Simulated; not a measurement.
# SnScNi2, a composed functional: a self-consistent calculation at fixed positions

Program: an electronic-structure code (development build), plane waves with its own PAW datasets. The cell is a slab in vacuum. It was generated, and needn't be a real material.

## Input

Lengths are in Å, energies in eV and positions fractional. Keys for the starting density, mixing and convergence are left out.

```yaml
crystal:
  lattice:
    - [4.448115, 0.0, 0.0]
    - [2.247443, -3.818331, 0.0]
    - [0.0, 0.0, 14.50767]
  atoms:
    - { symbol: Sn, position: [0.295803, 0.306779, 0.225654] }
    - { symbol: Sc, position: [0.616064, 0.634257, 0.093474] }
    - { symbol: Ni, position: [0.29076, 0.299272, 0.034752] }
    - { symbol: Ni, position: [0.951655, 0.977284, 0.158023] }
kpoints:
  mp_grid: { grid: [5, 5, 1], shift: [0.5, 0.0, 0.0] }
magnetization:
  spin_polarized: false
scf:
  occupations: { method: gaussian, width: 0.0903 }
  lower_state_search: "off"
hamiltonian:
  pseudopotentials: { kind: paw }
  xc: { exchange: { slater: 0.34, rpbe: 0.66 }, correlation: lyp }
basis:
  ecutwfc: 420
```

## Result

- Free energy: -19693.5608 eV per cell, -4923.3902 eV per atom (its zero depends on the PAW datasets)
- Energy extrapolated to zero smearing: -19693.5518 eV per cell
- Valence electrons: 61
- k-points at the start of the run: 13
- Spin: not polarised

Electrons near each atom are the smooth valence density's integral over a sphere (radii in Å: Sn 1.40, Sc 1.40, Ni 1.38). The spheres may overlap, only waves up to 11 Å⁻¹ are summed, and the values aren't ionic charges.

| Atom | Electrons |
|---|---|
| Sn 1 | 12.19 |
| Sc 2 | 9.53 |
| Ni 3 | 17.34 |
| Ni 4 | 17.51 |

Long-wave Fourier components of the smooth valence density, as its integral over the cell times exp(-iG·r), in electrons:

| h k l | d, Å | Re | Im |
|---|---|---|---|
| 0 0 1 | 14.508 | 38.0 | -38.1 |
| 0 0 2 | 7.254 | 0.36 | -35.6 |
| 0 0 3 | 4.836 | -9.73 | -11.0 |
| 1 1 0 | 3.854 | -6.86 | 13.0 |
| 1 0 0 | 3.833 | 2.27 | -14.4 |
| 0 1 0 | 3.818 | 2.02 | -15.7 |
| 1 1 1 | 3.725 | 2.65 | 5.14 |
| 1 1 -1 | 3.725 | -14.8 | 7.07 |
| 1 0 1 | 3.706 | -6.55 | -14.3 |
| 1 0 -1 | 3.706 | 4.88 | -3.58 |
| 0 1 1 | 3.693 | -7.96 | -14.8 |
| 0 1 -1 | 3.693 | 6.20 | -4.12 |
| 0 0 4 | 3.627 | 1.96 | -0.32 |
| 1 1 2 | 3.403 | -5.14 | -7.76 |

This state isn't known to be the ground state.
